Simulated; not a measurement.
# LiRhF6, PBE with spin-orbit coupling: a self-consistent calculation at fixed positions

Program: an electronic-structure code (development build), plane waves with its own PAW datasets. The cell is strained, with displaced atoms. It was generated, and needn't be a real material.

## Input

Lengths are in Å, energies in eV and positions fractional. Keys for the starting density, mixing and convergence are left out.

```yaml
crystal:
  lattice:
    - [2.431418, 4.269647, 0.006553]
    - [-2.40222, 4.252789, -0.03422]
    - [0.026975, -2.855192, 4.649476]
  atoms:
    - { symbol: Li, position: [0.499817, 0.51099, 0.52367] }
    - { symbol: Rh, position: [0.007148, 0.986194, 0.982037], spin: 1, spin_axis: [-0.18632, -0.37622, -0.9076] }
    - { symbol: F, position: [0.235332, 0.879493, 0.761541] }
    - { symbol: F, position: [0.635827, 0.215883, 0.743367] }
    - { symbol: F, position: [0.862886, 0.602387, 0.723539] }
    - { symbol: F, position: [0.726929, 0.092528, 0.217484] }
    - { symbol: F, position: [0.367827, 0.776178, 0.262772] }
    - { symbol: F, position: [0.088428, 0.361326, 0.242951] }
kpoints:
  mp_grid: { grid: [5, 5, 4], shift: [0.0, 0.0, 0.5] }
magnetization:
  noncollinear: true
  spin_orbit: true
scf:
  occupations: { method: fermi_dirac }
hamiltonian:
  pseudopotentials: { kind: paw_fr }
  xc: pbe
basis:
  ecutwfc: 420
```

## Result

- Free energy: -11456.8652 eV per cell, -1432.1081 eV per atom (its zero depends on the PAW datasets)
- Energy extrapolated to zero smearing: -11456.7946 eV per cell
- Valence electrons: 62
- k-points at the start of the run: 100
- Spin: spinor wavefunctions
- Total spin moment of the cell: about (-0.2, -0.6, -1.9) μB

Electrons near each atom are the smooth valence density's integral over a sphere (radii in Å: Li 1.40, Rh 1.40, F 0.96). The spheres may overlap, only waves up to 11 Å⁻¹ are summed, and the values aren't ionic charges. The spin moments are the program's own, under a smooth weight round each atom that overlaps its neighbours', so an atom can show some of a neighbour's spin and they needn't add up to the total.

| Atom | Electrons | Spin moment (x, y, z), μB |
|---|---|---|
| Li 1 | 3.87 | 0.00, -0.01, -0.03 |
| Rh 2 | 17.34 | -0.10, -0.29, -1.00 |
| F 3 | 6.78 | -0.03, -0.08, -0.28 |
| F 4 | 6.70 | -0.02, -0.06, -0.19 |
| F 5 | 6.66 | -0.01, -0.04, -0.13 |
| F 6 | 6.62 | -0.02, -0.05, -0.16 |
| F 7 | 6.66 | -0.02, -0.06, -0.19 |
| F 8 | 6.68 | -0.02, -0.06, -0.21 |

Long-wave Fourier components of the smooth valence density, as the integral over the cell of the density times exp(-iG·r), in electrons:

| h k l | d, Å | Re | Im |
|---|---|---|---|
| 0 0 1 | 4.640 | 11.2 | 1.82 |
| 1 1 -1 | 4.082 | 12.3 | -1.63 |
| 1 0 0 | 4.048 | 11.1 | 1.03 |
| 0 1 0 | 3.994 | 13.2 | 1.10 |
| 1 1 0 | 3.624 | 16.4 | -1.21 |
| 0 1 -1 | 3.619 | 19.1 | -0.32 |
| 1 0 -1 | 3.589 | 18.1 | -1.78 |
| 1 1 -2 | 2.704 | 5.80 | -1.78 |
| 1 0 1 | 2.699 | 6.94 | 0.64 |
| 0 1 1 | 2.655 | 9.18 | -0.72 |
| 2 1 -1 | 2.457 | -1.36 | -4.23 |
| 1 2 -1 | 2.442 | -2.60 | -2.40 |
| 1 -1 0 | 2.417 | -5.05 | -0.95 |
| 0 1 -2 | 2.338 | 6.34 | -1.92 |

This state isn't known to be the ground state.
